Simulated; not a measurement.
# F6CdPtB2Os3Lu, a composed functional: a self-consistent calculation at fixed positions

Program: an electronic-structure code (development build), plane waves with its own PAW datasets. The cell is a stack of two films. It was generated, and needn't be a real material.

## Input

Lengths are in Å, energies in eV and positions fractional. Keys for the starting density, mixing and convergence are left out.

```yaml
crystal:
  lattice:
    - [5.424724, -0.047957, 0.0531]
    - [-2.483739, 4.662515, -0.100149]
    - [0.076782, -0.132248, 8.141001]
  atoms:
    - { symbol: F, position: [0.073236, 0.458726, 0.188667] }
    - { symbol: F, position: [0.147239, 0.011839, 0.372167] }
    - { symbol: F, position: [0.998406, 0.98082, 0.042802] }
    - { symbol: F, position: [0.471504, 0.04384, 0.112051] }
    - { symbol: F, position: [0.620699, 0.09269, 0.496843] }
    - { symbol: F, position: [0.522372, 0.514516, 0.307488] }
    - { symbol: Cd, position: [0.860677, 0.544534, 0.446281] }
    - { symbol: Pt, position: [0.244181, 0.273008, 0.163316] }
    - { symbol: B, position: [0.469599, 0.954626, 0.656761] }
    - { symbol: B, position: [0.778029, 0.628347, 0.644111] }
    - { symbol: Os, position: [0.62597, 0.258775, 0.829993], spin: 2.0 }
    - { symbol: Os, position: [0.639967, 0.766638, 0.84051], spin: 2.0 }
    - { symbol: Os, position: [0.113822, 0.762595, 0.825465], spin: 2.0 }
    - { symbol: Lu, position: [0.155729, 0.276817, 0.660706] }
kpoints:
  mp_grid: { grid: [4, 4, 3], shift: [0.0, 0.5, 0.0] }
magnetization:
  spin_polarized: true
scf:
  occupations: { method: fermi_dirac, width: 0.1496 }
hamiltonian:
  pseudopotentials: { kind: paw }
  xc:
    exchange: { pbe: { weight: 1.0, kappa: 1.207, mu: 0.1262 } }
    correlation: lda
basis:
  ecutwfc: 420
```

## Result

- Free energy: -74538.5439 eV per cell, -5324.1817 eV per atom (its zero depends on the PAW datasets)
- Energy extrapolated to zero smearing: -74538.2363 eV per cell
- Valence electrons: 159
- k-points at the start of the run: 24
- Spin: collinear, with every site's spin moment under 0.01 μB

Electrons near each atom are the smooth valence density's integral over a sphere (radii in Å: F 0.96, Cd 1.40, Pt 1.40, B 1.15, Os 1.40, Lu 1.40). The spheres may overlap, only waves up to 11 Å⁻¹ are summed, and the values aren't ionic charges.

| Atom | Electrons |
|---|---|
| F 1 | 7.00 |
| F 2 | 6.70 |
| F 3 | 6.88 |
| F 4 | 6.66 |
| F 5 | 6.78 |
| F 6 | 6.83 |
| Cd 7 | 19.20 |
| Pt 8 | 18.58 |
| B 9 | 3.44 |
| B 10 | 3.64 |
| Os 11 | 15.08 |
| Os 12 | 15.05 |
| Os 13 | 14.97 |
| Lu 14 | 22.81 |

Long-wave Fourier components of the smooth valence density, as its integral over the cell times exp(-iG·r), in electrons:

| h k l | d, Å | Re | Im |
|---|---|---|---|
| 0 0 1 | 8.137 | -2.52 | 18.3 |
| 1 0 0 | 4.765 | 12.3 | -10.4 |
| 0 1 0 | 4.639 | -7.77 | -21.3 |
| 1 -1 0 | 4.598 | 14.5 | -13.5 |
| 1 0 1 | 4.115 | -19.6 | -9.17 |
| 1 0 -1 | 4.109 | -2.49 | -7.54 |
| 0 1 -1 | 4.087 | 23.3 | -0.31 |
| 0 0 2 | 4.068 | -19.0 | 2.95 |
| 1 -1 1 | 4.062 | -2.22 | -0.19 |
| 0 1 1 | 3.975 | 9.65 | 12.7 |
| 1 -1 -1 | 3.947 | 9.80 | 11.6 |
| 0 1 -2 | 3.109 | 44.7 | 14.0 |
| 1 -1 2 | 3.099 | 16.0 | -28.4 |
| 1 0 2 | 3.096 | -28.9 | 12.0 |

This state isn't known to be the ground state.
